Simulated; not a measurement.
# CuC23, PBE +U: a self-consistent calculation at fixed positions

Program: an electronic-structure code (development build), plane waves with its own PAW datasets. The cell is a crystal's, with a point defect. It was generated, and needn't be a real material.

## Input

Lengths are in Å, energies in eV and positions fractional. Keys for the starting density, mixing and convergence are left out.

```yaml
crystal:
  lattice:
    - [0.0, 3.56154733, 3.56154733]
    - [3.56154733, 0.0, 3.56154733]
    - [5.342321, 5.342321, 0.0]
  atoms:
    - { symbol: Cu, position: [0.0, 0.0, 0.0], spin: 2.0 }
    - { symbol: C, position: [0.0, 0.0, 0.333333333] }
    - { symbol: C, position: [0.0, 0.0, 0.666666667] }
    - { symbol: C, position: [0.0, 0.5, 0.0] }
    - { symbol: C, position: [0.0, 0.5, 0.333333333] }
    - { symbol: C, position: [0.0, 0.5, 0.666666667] }
    - { symbol: C, position: [0.5, 0.0, 0.0] }
    - { symbol: C, position: [0.5, 0.0, 0.333333333] }
    - { symbol: C, position: [0.5, 0.0, 0.666666667] }
    - { symbol: C, position: [0.5, 0.5, 0.0] }
    - { symbol: C, position: [0.5, 0.5, 0.333333333] }
    - { symbol: C, position: [0.5, 0.5, 0.666666667] }
    - { symbol: C, position: [0.125, 0.125, 0.083333333] }
    - { symbol: C, position: [0.125, 0.125, 0.416666667] }
    - { symbol: C, position: [0.125, 0.125, 0.75] }
    - { symbol: C, position: [0.125, 0.625, 0.083333333] }
    - { symbol: C, position: [0.125, 0.625, 0.416666667] }
    - { symbol: C, position: [0.125, 0.625, 0.75] }
    - { symbol: C, position: [0.625, 0.125, 0.083333333] }
    - { symbol: C, position: [0.625, 0.125, 0.416666667] }
    - { symbol: C, position: [0.625, 0.125, 0.75] }
    - { symbol: C, position: [0.625, 0.625, 0.083333333] }
    - { symbol: C, position: [0.625, 0.625, 0.416666667] }
    - { symbol: C, position: [0.625, 0.625, 0.75] }
kpoints:
  mp_grid: { grid: [5, 5, 3], shift: [0.5, 0.5, 0.0] }
magnetization:
  spin_polarized: true
scf:
  occupations: { method: fermi_dirac }
hamiltonian:
  pseudopotentials: { kind: paw }
  xc: pbe
  hubbard:
    projectors: all-electron-ortho-atomic
    sites: [{ species: Cu, l: d, u_eff: 5.55 }]
basis:
  ecutwfc: 420
total_charge: -1
```

## Result

- Free energy: -12361.0994 eV per cell, -515.0458 eV per atom (its zero depends on the PAW datasets)
- Energy extrapolated to zero smearing: -12361.0510 eV per cell
- Valence electrons: 112
- k-points at the start of the run: 24
- Spin: collinear, with every site's spin moment under 0.01 μB

Electrons near each atom are the smooth valence density's integral over a sphere (radii in Å: Cu 1.40, C 1.06). The spheres may overlap, only waves up to 11 Å⁻¹ are summed, and the values aren't ionic charges.

| Atom | Electrons |
|---|---|
| Cu 1 | 23.01 |
| C 2 | 4.74 |
| C 3 | 4.74 |
| C 4 | 4.73 |
| C 5 | 4.75 |
| C 6 | 4.75 |
| C 7 | 4.73 |
| C 8 | 4.75 |
| C 9 | 4.75 |
| C 10 | 4.74 |
| C 11 | 4.75 |
| C 12 | 4.75 |
| C 13 | 5.15 |
| C 14 | 4.76 |
| C 15 | 5.20 |
| C 16 | 5.15 |
| C 17 | 4.75 |
| C 18 | 4.75 |
| C 19 | 5.15 |
| C 20 | 4.75 |
| C 21 | 4.75 |
| C 22 | 4.74 |
| C 23 | 4.75 |
| C 24 | 4.74 |

Eigenvalues of the Hubbard occupation matrices (spin up; spin down):

- Cu 1 3d: 0.91 0.92 0.94 0.97 0.97; 0.91 0.92 0.94 0.97 0.97

Long-wave Fourier components of the smooth valence density, as its integral over the cell times exp(-iG·r), in electrons:

| h k l | d, Å | Re | Im |
|---|---|---|---|
| 0 0 1 | 6.169 | 14.4 | -0.01 |
| 1 1 1 | 4.362 | 13.7 | 0.05 |
| 1 0 1 | 4.112 | 13.5 | 0.01 |
| 0 1 1 | 4.112 | 13.5 | 0.01 |
| 1 0 0 | 4.112 | 13.6 | -0.11 |
| 0 1 0 | 4.112 | 13.6 | -0.11 |
| 1 1 2 | 3.562 | 13.1 | 0.10 |
| 1 1 0 | 3.562 | 13.0 | -0.02 |
| 0 0 2 | 3.084 | 12.5 | -0.13 |
| 1 0 2 | 2.992 | 12.2 | 0.01 |
| 0 1 2 | 2.992 | 12.2 | 0.01 |
| 1 0 -1 | 2.992 | 12.3 | -0.04 |
| 0 1 -1 | 2.992 | 12.3 | -0.04 |
| 1 1 3 | 2.518 | 11.5 | -0.01 |

This state isn't known to be the ground state.
